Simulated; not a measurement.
# Dy4In2Pd4, PBE: a self-consistent calculation at fixed positions

Program: an electronic-structure code (development build), plane waves with its own PAW datasets. The cell is a known structure type with other elements put in, then strained and with its atoms displaced. It was generated, and needn't be a real material.

## Input

Lengths are in Å, energies in eV and positions fractional. Keys for the starting density, mixing and convergence are left out.

```yaml
crystal:
  lattice:
    - [7.824796, -0.015353, -0.018786]
    - [-0.015353, 7.936053, 0.041315]
    - [-0.008864, 0.019495, 3.694329]
  atoms:
    - { symbol: Dy, position: [0.174811, 0.617005, 0.555242] }
    - { symbol: Dy, position: [0.309353, 0.192848, 0.465362] }
    - { symbol: Dy, position: [0.786245, 0.331341, 0.550385] }
    - { symbol: Dy, position: [0.64633, 0.805844, 0.348649] }
    - { symbol: In, position: [0.013605, 0.997136, 0.985059] }
    - { symbol: In, position: [0.484027, 0.471094, 0.881083] }
    - { symbol: Pd, position: [0.395822, 0.848947, 0.906392] }
    - { symbol: Pd, position: [0.130515, 0.402459, 0.049377] }
    - { symbol: Pd, position: [0.626488, 0.095887, 0.986506] }
    - { symbol: Pd, position: [0.903562, 0.608443, 0.948295] }
kpoints:
  mp_grid: { grid: [3, 3, 5], shift: [0.5, 0.5, 0.0] }
magnetization:
  spin_polarized: false
scf:
  occupations: { method: fermi_dirac }
  lower_state_search: "off"
hamiltonian:
  pseudopotentials: { kind: paw }
  xc: pbe
basis:
  ecutwfc: 420
```

## Result

- Free energy: -81499.1379 eV per cell, -8149.9138 eV per atom (its zero depends on the PAW datasets)
- Energy extrapolated to zero smearing: -81497.5734 eV per cell
- Valence electrons: 178
- k-points at the start of the run: 23
- Spin: not polarised

Electrons near each atom are the smooth valence density's integral over a sphere (radii in Å: Dy 1.40, In 1.40, Pd 1.40). The spheres may overlap, only waves up to 11 Å⁻¹ are summed, and the values aren't ionic charges.

| Atom | Electrons |
|---|---|
| Dy 1 | 18.22 |
| Dy 2 | 17.94 |
| Dy 3 | 17.94 |
| Dy 4 | 18.01 |
| In 5 | 11.35 |
| In 6 | 11.58 |
| Pd 7 | 17.35 |
| Pd 8 | 17.65 |
| Pd 9 | 17.34 |
| Pd 10 | 17.45 |

Long-wave Fourier components of the smooth valence density, as its integral over the cell times exp(-iG·r), in electrons:

| h k l | d, Å | Re | Im |
|---|---|---|---|
| 0 1 0 | 7.936 | -12.9 | -0.50 |
| 1 0 0 | 7.825 | -5.17 | -4.12 |
| 1 -1 0 | 5.582 | -26.0 | 10.4 |
| 1 1 0 | 5.561 | -28.4 | 6.72 |
| 0 2 0 | 3.968 | -2.88 | 0.98 |
| 2 0 0 | 3.912 | -11.6 | -10.8 |
| 0 0 1 | 3.694 | 15.8 | 10.3 |
| 1 -2 0 | 3.544 | 22.4 | 7.59 |
| 1 2 0 | 3.533 | 8.19 | -16.4 |
| 2 -1 0 | 3.514 | 4.41 | -17.9 |
| 2 1 0 | 3.504 | 8.62 | 15.3 |
| 0 1 1 | 3.362 | 7.46 | -1.39 |
| 1 0 -1 | 3.347 | -1.15 | 3.83 |
| 0 1 -1 | 3.336 | 8.67 | 18.9 |

This state isn't known to be the ground state.
